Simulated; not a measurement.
# Ba7SrF8Cl8, a composed functional: a self-consistent calculation at fixed positions

Program: an electronic-structure code (development build), plane waves with its own PAW datasets. The cell is a crystal's, with a point defect. It was generated, and needn't be a real material.

## Input

Lengths are in Å, energies in eV and positions fractional. Keys for the starting density, mixing and convergence are left out.

```yaml
crystal:
  lattice:
    - [4.31686, 4.305746, -7.080428]
    - [0.006227, 8.630049, 0.015073]
    - [4.295139, 0.015506, 7.076648]
  atoms:
    - { symbol: Ba, position: [0.012883, 0.095401, 0.227518] }
    - { symbol: Ba, position: [0.036126, 0.600379, 0.234024] }
    - { symbol: Ba, position: [0.522424, 0.373972, 0.730498] }
    - { symbol: Ba, position: [0.52446, 0.855214, 0.744747] }
    - { symbol: Ba, position: [0.46904, 0.141446, 0.255645] }
    - { symbol: Ba, position: [0.485475, 0.638579, 0.263102] }
    - { symbol: Ba, position: [0.991643, 0.391762, 0.775261] }
    - { symbol: Sr, position: [0.97011, 0.892986, 0.765087] }
    - { symbol: F, position: [0.376993, 0.426288, 0.359623] }
    - { symbol: F, position: [0.378329, 0.934623, 0.377751] }
    - { symbol: F, position: [0.873571, 0.183039, 0.869775] }
    - { symbol: F, position: [0.873305, 0.681165, 0.863938] }
    - { symbol: F, position: [0.136399, 0.302693, 0.129297] }
    - { symbol: F, position: [0.130317, 0.807506, 0.113284] }
    - { symbol: F, position: [0.633709, 0.056496, 0.634606] }
    - { symbol: F, position: [0.629609, 0.552817, 0.631361] }
    - { symbol: Cl, position: [0.30461, 0.471805, 0.952231] }
    - { symbol: Cl, position: [0.288318, 0.992337, 0.946798] }
    - { symbol: Cl, position: [0.797271, 0.236784, 0.445354] }
    - { symbol: Cl, position: [0.802742, 0.729217, 0.457944] }
    - { symbol: Cl, position: [0.212444, 0.267807, 0.557102] }
    - { symbol: Cl, position: [0.201298, 0.768503, 0.549537] }
    - { symbol: Cl, position: [0.682064, 0.032307, 0.053275] }
    - { symbol: Cl, position: [0.706676, 0.516448, 0.051216] }
kpoints:
  mp_grid: { grid: [3, 3, 3], shift: [0.5, 0.5, 0.0] }
magnetization:
  spin_polarized: false
scf:
  occupations: { method: gaussian, width: 0.0215 }
  lower_state_search: "off"
hamiltonian:
  pseudopotentials: { kind: paw }
  xc:
    exchange: { pbe: { weight: 1.0, kappa: 0.869, mu: 0.1071 } }
    correlation: { pbe: { weight: 1.0, beta: 0.0597 } }
basis:
  ecutwfc: 420
```

## Result

- Free energy: -59221.7454 eV per cell, -2467.5727 eV per atom (its zero depends on the PAW datasets)
- Energy extrapolated to zero smearing: -59221.7454 eV per cell
- Valence electrons: 192
- k-points at the start of the run: 14
- Spin: not polarised

Electrons near each atom are the smooth valence density's integral over a sphere (radii in Å: Ba 1.40, Sr 1.40, F 0.96, Cl 1.28). The spheres may overlap, only waves up to 11 Å⁻¹ are summed, and the values aren't ionic charges.

| Atom | Electrons |
|---|---|
| Ba 1 | 7.36 |
| Ba 2 | 7.36 |
| Ba 3 | 7.38 |
| Ba 4 | 7.36 |
| Ba 5 | 7.41 |
| Ba 6 | 7.36 |
| Ba 7 | 7.39 |
| Sr 8 | 7.97 |
| F 9 | 6.70 |
| F 10 | 6.68 |
| F 11 | 6.69 |
| F 12 | 6.70 |
| F 13 | 6.70 |
| F 14 | 6.69 |
| F 15 | 6.68 |
| F 16 | 6.69 |
| Cl 17 | 6.24 |
| Cl 18 | 6.24 |
| Cl 19 | 6.22 |
| Cl 20 | 6.22 |
| Cl 21 | 6.22 |
| Cl 22 | 6.23 |
| Cl 23 | 6.24 |
| Cl 24 | 6.24 |

Long-wave Fourier components of the smooth valence density, as the integral over the cell of the density times exp(-iG·r), in electrons:

| h k l | d, Å | Re | Im |
|---|---|---|---|
| 0 1 0 | 7.448 | -0.40 | -1.25 |
| 1 1 0 | 7.444 | -0.23 | 1.40 |
| 1 0 0 | 7.365 | -0.77 | -0.61 |
| 0 0 1 | 7.348 | 2.33 | 1.40 |
| 1 0 -1 | 7.082 | 39.8 | -3.33 |
| 0 1 1 | 5.982 | -1.25 | -1.15 |
| 1 1 -1 | 5.960 | -0.66 | 0.17 |
| 1 1 1 | 4.715 | -0.03 | -0.24 |
| 0 1 -1 | 4.706 | 2.44 | -1.81 |
| 1 -1 -1 | 4.575 | -0.15 | -1.41 |
| 2 1 -1 | 4.563 | 1.62 | 1.92 |
| 1 2 0 | 4.315 | 1.63 | 1.16 |
| 1 0 1 | 4.304 | -4.12 | 0.78 |
| 1 -1 0 | 4.269 | 2.34 | -1.36 |

This state isn't known to be the ground state.
